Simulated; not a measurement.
# Ir3Cl, r2SCAN: a self-consistent calculation at fixed positions

Program: an electronic-structure code (development build), plane waves with its own PAW datasets. The cell is a known structure type with other elements put in, at an estimated volume. It was generated, and needn't be a real material.

## Input

Lengths are in Å, energies in eV and positions fractional. Keys for the starting density, mixing and convergence are left out.

```yaml
crystal:
  lattice:
    - [4.062053, 0.0, 0.0]
    - [0.0, 4.062053, 0.0]
    - [0.0, 0.0, 4.062053]
  atoms:
    - { symbol: Ir, position: [0.0, 0.5, 0.5] }
    - { symbol: Ir, position: [0.5, 0.0, 0.5] }
    - { symbol: Ir, position: [0.5, 0.5, 0.0] }
    - { symbol: Cl, position: [0.0, 0.0, 0.0] }
kpoints:
  mp_grid: { grid: [5, 5, 5], shift: [0.0, 0.0, 0.0] }
magnetization:
  spin_polarized: false
scf:
  occupations: { method: fermi_dirac }
  lower_state_search: "off"
hamiltonian:
  pseudopotentials: { kind: paw }
  xc: r2scan
basis:
  ecutwfc: 500
```

## Result

- Free energy: -36923.7976 eV per cell, -9230.9494 eV per atom (its zero depends on the PAW datasets)
- Energy extrapolated to zero smearing: -36923.6679 eV per cell
- Valence electrons: 58
- k-points at the start of the run: 10
- Spin: not polarised

Electrons near each atom are the smooth valence density's integral over a sphere (radii in Å: Ir 1.40, Cl 1.28). The spheres may overlap, only waves up to 11 Å⁻¹ are summed, and the values aren't ionic charges.

| Atom | Electrons |
|---|---|
| Ir 1 | 15.74 |
| Ir 2 | 15.74 |
| Ir 3 | 15.74 |
| Cl 4 | 6.14 |

Long-wave Fourier components of the smooth valence density, as its integral over the cell times exp(-iG·r), in electrons:

| h k l | d, Å | Re | Im |
|---|---|---|---|
| 0 0 1 | 4.062 | -7.85 | 0.00 |
| 0 1 0 | 4.062 | -7.85 | 0.00 |
| 1 0 0 | 4.062 | -7.85 | 0.00 |
| 0 1 1 | 2.872 | -6.28 | 0.00 |
| 0 1 -1 | 2.872 | -6.28 | 0.00 |
| 1 0 1 | 2.872 | -6.28 | 0.00 |
| 1 0 -1 | 2.872 | -6.28 | 0.00 |
| 1 1 0 | 2.872 | -6.28 | 0.00 |
| 1 -1 0 | 2.872 | -6.28 | 0.00 |
| 1 1 1 | 2.345 | 24.3 | 0.00 |
| 1 1 -1 | 2.345 | 24.3 | 0.00 |
| 1 -1 1 | 2.345 | 24.3 | 0.00 |
| 1 -1 -1 | 2.345 | 24.3 | 0.00 |
| 0 0 2 | 2.031 | 19.0 | 0.00 |

This state isn't known to be the ground state.
